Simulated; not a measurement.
# OCH4, PBE: a self-consistent calculation at fixed positions

Program: an electronic-structure code (development build), plane waves with its own PAW datasets. The system is an isolated atom, molecule or cluster in a periodic box.

## Input

Lengths are in Å, energies in eV and positions fractional. Keys for the starting density, mixing and convergence are left out.

```yaml
crystal:
  lattice:
    - [10.192214, 0.0, 0.0]
    - [0.0, 10.504679, 0.0]
    - [0.0, 0.0, 11.190699]
  atoms:
    - { symbol: O, position: [0.467648775, 0.529060777, 0.440511552] }
    - { symbol: C, position: [0.511743093, 0.501014208, 0.55374094] }
    - { symbol: H, position: [0.44898031, 0.441875845, 0.392301016] }
    - { symbol: H, position: [0.569226331, 0.58207931, 0.582356981] }
    - { symbol: H, position: [0.430732988, 0.491045065, 0.607698984] }
    - { symbol: H, position: [0.569267012, 0.41792069, 0.550972761] }
kpoints:
  mp_grid: { grid: [1, 1, 1], shift: [0.0, 0.0, 0.0] }
magnetization:
  spin_polarized: false
scf:
  occupations: { method: fixed }
  lower_state_search: "off"
hamiltonian:
  pseudopotentials: { kind: paw }
  xc: pbe
basis:
  ecutwfc: 420
```

## Result

- Free energy: -881.3895 eV per cell, -146.8982 eV per atom (its zero depends on the PAW datasets)
- Valence electrons: 14
- k-points at the start of the run: 1
- Spin: not polarised

Electrons near each atom are the smooth valence density's integral over a sphere (radii in Å: O 0.95, C 1.06, H 0.66). The spheres may overlap, only waves up to 11 Å⁻¹ are summed, and the values aren't ionic charges.

| Atom | Electrons |
|---|---|
| O 1 | 5.91 |
| C 2 | 5.01 |
| H 3 | 0.81 |
| H 4 | 0.89 |
| H 5 | 0.97 |
| H 6 | 0.94 |

Long-wave Fourier components of the smooth valence density, as its integral over the cell times exp(-iG·r), in electrons:

| h k l | d, Å | Re | Im |
|---|---|---|---|
| 0 0 1 | 11.191 | -12.4 | -0.13 |
| 0 1 0 | 10.505 | -13.1 | 0.86 |
| 1 0 0 | 10.192 | -13.0 | -0.81 |
| 0 1 1 | 7.659 | 11.8 | -0.61 |
| 0 1 -1 | 7.659 | 11.3 | -0.95 |
| 1 0 1 | 7.535 | 10.8 | 0.85 |
| 1 0 -1 | 7.535 | 12.3 | 0.48 |
| 1 1 0 | 7.315 | 12.4 | 0.02 |
| 1 -1 0 | 7.315 | 12.1 | 1.66 |
| 1 1 1 | 6.123 | -10.5 | -0.26 |
| 1 1 -1 | 6.123 | -11.4 | 0.35 |
| 1 -1 1 | 6.123 | -9.76 | -1.58 |
| 1 -1 -1 | 6.123 | -11.6 | -1.31 |
| 0 0 2 | 5.595 | 8.23 | 0.36 |

This state isn't known to be the ground state.
